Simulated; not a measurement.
# Mn3RhN, a composed functional: a self-consistent calculation at fixed positions

Program: an electronic-structure code (development build), plane waves with its own PAW datasets. The cell is a crystal's, with a point defect. It was generated, and needn't be a real material.

## Input

Lengths are in Å, energies in eV and positions fractional. Keys for the starting density, mixing and convergence are left out.

```yaml
crystal:
  lattice:
    - [3.90019, -0.018935, 0.029609]
    - [-0.018935, 3.973757, -0.013285]
    - [0.029609, -0.013285, 3.931596]
  atoms:
    - { symbol: Mn, position: [0.969551, 0.449367, 0.533693], spin: 4.5 }
    - { symbol: Mn, position: [0.550434, 0.927072, 0.517293], spin: 4.5 }
    - { symbol: Rh, position: [0.429025, 0.582089, 0.995786], spin: 1.0 }
    - { symbol: Mn, position: [0.977238, 0.992655, 0.047483], spin: 4.5 }
    - { symbol: "N", position: [0.498343, 0.457771, 0.549354], spin: 0.0 }
kpoints:
  mp_grid: { grid: [5, 5, 5], shift: [0, 0, 0] }
magnetization:
  spin_polarized: true
scf:
  occupations: { method: fermi_dirac }
hamiltonian:
  pseudopotentials: { kind: paw }
  xc:
    exchange: pbe
    correlation: pbe
    exx: { coeff: 0.41, omega: 0.156 }
basis:
  ecutwfc: 420
```

## Result

- Free energy: -18483.3461 eV per cell, -3696.6692 eV per atom (its zero depends on the PAW datasets)
- Energy extrapolated to zero smearing: -18483.3359 eV per cell
- Valence electrons: 67
- k-points at the start of the run: 63
- Spin: collinear
- Total spin moment of the cell: about 3.6 μB

Electrons near each atom are the smooth valence density's integral over a sphere (radii in Å: Mn 1.40, Rh 1.40, N 1.02). The spheres may overlap, only waves up to 11 Å⁻¹ are summed, and the values aren't ionic charges. The spin moments are the program's own, from other spheres that don't overlap.

| Atom | Electrons | Spin moment, μB |
|---|---|---|
| Mn 1 | 14.94 | 3.42 |
| Mn 2 | 15.03 | 3.48 |
| Rh 3 | 17.08 | 0.19 |
| Mn 4 | 14.34 | -4.26 |
| N 5 | 5.33 | -0.16 |

Long-wave Fourier components of the smooth valence density, as its integral over the cell times exp(-iG·r), in electrons:

| h k l | d, Å | Re | Im |
|---|---|---|---|
| 0 1 0 | 3.974 | -3.86 | 7.52 |
| 0 0 1 | 3.931 | -2.87 | 1.85 |
| 1 0 0 | 3.900 | -3.50 | 2.03 |
| 0 1 -1 | 2.804 | 3.51 | 10.1 |
| 1 -1 0 | 2.797 | 1.71 | 16.6 |
| 1 0 1 | 2.790 | 2.90 | -11.0 |
| 0 1 1 | 2.785 | 4.29 | -0.12 |
| 1 1 0 | 2.770 | 4.30 | -4.19 |
| 1 0 -1 | 2.748 | 3.21 | -4.81 |
| 1 -1 1 | 2.296 | 23.9 | -2.99 |
| 1 1 1 | 2.271 | 30.3 | 1.59 |
| 1 -1 -1 | 2.262 | 24.9 | 5.03 |
| 1 1 -1 | 2.258 | 27.6 | 9.38 |
| 0 2 0 | 1.987 | 23.1 | 6.54 |

This state isn't known to be the ground state.
